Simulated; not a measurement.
# O6NiSr2Cr, PBE +U: a self-consistent calculation at fixed positions

Program: an electronic-structure code (development build), plane waves with its own PAW datasets. The cell is a known structure type with other elements put in, then strained and with its atoms displaced. It was generated, and needn't be a real material.

## Input

Lengths are in Å, energies in eV and positions fractional. Keys for the starting density, mixing and convergence are left out.

```yaml
crystal:
  lattice:
    - [0.285267, 3.874666, 4.0008]
    - [4.087082, 0.071941, 4.214126]
    - [3.969401, 3.970311, 0.189622]
  atoms:
    - { symbol: O, position: [0.77671, 0.218373, 0.246646] }
    - { symbol: O, position: [0.245847, 0.778755, 0.191796] }
    - { symbol: O, position: [0.230029, 0.749154, 0.775741] }
    - { symbol: O, position: [0.730749, 0.251467, 0.743213] }
    - { symbol: O, position: [0.234115, 0.270688, 0.731486] }
    - { symbol: O, position: [0.775042, 0.789243, 0.198359] }
    - { symbol: Ni, position: [0.492019, 0.501662, 0.519545] }
    - { symbol: Sr, position: [0.266471, 0.269198, 0.22638] }
    - { symbol: Sr, position: [0.73946, 0.744498, 0.77907] }
    - { symbol: Cr, position: [0.97853, 0.02492, 0.995733] }
kpoints:
  mp_grid: { grid: [4, 4, 4], shift: [0.0, 0.0, 0.0] }
magnetization:
  spin_polarized: true
scf:
  occupations: { method: tetrahedron }
hamiltonian:
  pseudopotentials: { kind: paw }
  xc: pbe
  hubbard:
    projectors: all-electron-ortho-atomic
    sites:
      - { species: Cr, l: d, u: 7.15, j: 0.79 }
      - { species: Ni, l: d, u: 2.86, j: 0.73 }
basis:
  ecutwfc: 420
```

## Result

- Free energy: -19706.9698 eV per cell, -1970.6970 eV per atom (its zero depends on the PAW datasets)
- Valence electrons: 88
- k-points at the start of the run: 36
- Spin: collinear
- Total spin moment of the cell: about 2.0 μB

Electrons near each atom are the smooth valence density's integral over a sphere (radii in Å: O 0.95, Ni 1.38, Sr 1.40, Cr 1.40). The spheres may overlap, only waves up to 11 Å⁻¹ are summed, and the values aren't ionic charges. The spin moments are the program's own, from other spheres that don't overlap.

| Atom | Electrons | Spin moment, μB |
|---|---|---|
| O 1 | 5.69 | -0.23 |
| O 2 | 5.66 | -0.28 |
| O 3 | 5.63 | -0.32 |
| O 4 | 5.71 | -0.17 |
| O 5 | 5.63 | -0.17 |
| O 6 | 5.67 | -0.25 |
| Ni 7 | 17.94 | 1.20 |
| Sr 8 | 8.07 | 0.00 |
| Sr 9 | 8.08 | 0.00 |
| Cr 10 | 15.26 | 1.74 |

Long-wave Fourier components of the smooth valence density, as its integral over the cell times exp(-iG·r), in electrons:

| h k l | d, Å | Re | Im |
|---|---|---|---|
| 1 1 1 | 4.741 | -2.58 | 1.39 |
| 0 1 0 | 4.623 | -2.89 | -1.69 |
| 0 0 1 | 4.451 | 1.79 | 2.73 |
| 1 0 0 | 4.304 | -3.06 | 0.60 |
| 1 1 0 | 3.997 | 24.0 | 3.94 |
| 1 0 1 | 3.884 | 23.5 | -0.71 |
| 0 1 1 | 3.868 | 23.5 | -1.50 |
| 1 2 1 | 2.933 | 22.6 | -2.33 |
| 1 1 2 | 2.802 | 22.0 | -4.02 |
| 0 1 -1 | 2.798 | 22.4 | 6.98 |
| 2 1 1 | 2.772 | 21.8 | -2.08 |
| 1 -1 0 | 2.683 | 20.8 | 4.37 |
| 1 0 -1 | 2.648 | 20.5 | 3.64 |
| 2 2 1 | 2.472 | -8.10 | 0.86 |

This state isn't known to be the ground state.
